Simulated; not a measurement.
# Pt4Si4Tm2, a composed functional: a self-consistent calculation at fixed positions

Program: an electronic-structure code (development build), plane waves with its own PAW datasets. The cell is strained, with displaced atoms. It was generated, and needn't be a real material.

## Input

Lengths are in Å, energies in eV and positions fractional. Keys for the starting density, mixing and convergence are left out.

```yaml
crystal:
  lattice:
    - [-2.122792, 6.263399, 5.004786]
    - [4.221048, -0.020463, 0.015399]
    - [2.081865, 2.088281, -5.02249]
  atoms:
    - { symbol: Pt, position: [0.365981, 0.300861, 0.864591] }
    - { symbol: Pt, position: [0.871661, 0.244481, 0.376631] }
    - { symbol: Pt, position: [0.138383, 0.738028, 0.645093] }
    - { symbol: Pt, position: [0.611847, 0.738658, 0.146319] }
    - { symbol: Si, position: [0.186659, 0.333882, 0.452277] }
    - { symbol: Si, position: [0.691025, 0.363942, 0.95042] }
    - { symbol: Si, position: [0.31936, 0.668103, 0.054321] }
    - { symbol: Si, position: [0.821749, 0.619538, 0.544002] }
    - { symbol: Tm, position: [0.990299, 0.012359, 0.000501] }
    - { symbol: Tm, position: [0.486627, 0.005728, 0.483961] }
kpoints:
  mp_grid: { grid: [3, 5, 4], shift: [0.0, 0.5, 0.0] }
magnetization:
  spin_polarized: false
scf:
  occupations: { method: fermi_dirac, width: 0.0219 }
  lower_state_search: "off"
hamiltonian:
  pseudopotentials: { kind: paw }
  xc:
    exchange: { pbe: { weight: 1.0, kappa: 1.257, mu: 0.1666 } }
    correlation: pbe
basis:
  ecutwfc: 420
```

## Result

- Free energy: -77994.2358 eV per cell, -7799.4236 eV per atom (its zero depends on the PAW datasets)
- Energy extrapolated to zero smearing: -77994.2017 eV per cell
- Valence electrons: 134
- k-points at the start of the run: 31
- Spin: not polarised

Electrons near each atom are the smooth valence density's integral over a sphere (radii in Å: Pt 1.40, Si 1.40, Tm 1.40). The spheres may overlap, only waves up to 11 Å⁻¹ are summed, and the values aren't ionic charges.

| Atom | Electrons |
|---|---|
| Pt 1 | 17.32 |
| Pt 2 | 17.32 |
| Pt 3 | 17.35 |
| Pt 4 | 17.30 |
| Si 5 | 3.84 |
| Si 6 | 3.58 |
| Si 7 | 4.06 |
| Si 8 | 3.87 |
| Tm 9 | 20.83 |
| Tm 10 | 20.85 |

Long-wave Fourier components of the smooth valence density, as its integral over the cell times exp(-iG·r), in electrons:

| h k l | d, Å | Re | Im |
|---|---|---|---|
| 1 0 0 | 7.701 | -1.36 | -2.83 |
| 0 0 1 | 5.237 | -0.89 | -1.49 |
| 1 0 -1 | 5.026 | -21.0 | -3.22 |
| 0 1 0 | 3.902 | 25.7 | -1.57 |
| 1 -1 -1 | 3.881 | 32.7 | 3.61 |
| 1 0 1 | 3.862 | 35.7 | 4.30 |
| 2 0 0 | 3.850 | 28.3 | 5.76 |
| 1 -1 0 | 3.722 | 1.08 | 5.71 |
| 0 1 1 | 3.686 | -2.39 | -4.52 |
| 2 0 -1 | 3.617 | 2.43 | 4.35 |
| 2 -1 -1 | 3.282 | 0.40 | -3.78 |
| 1 1 0 | 3.280 | 4.39 | -0.71 |
| 2 -1 0 | 2.983 | -7.04 | 2.88 |
| 1 1 1 | 2.954 | -7.53 | 4.86 |

This state isn't known to be the ground state.
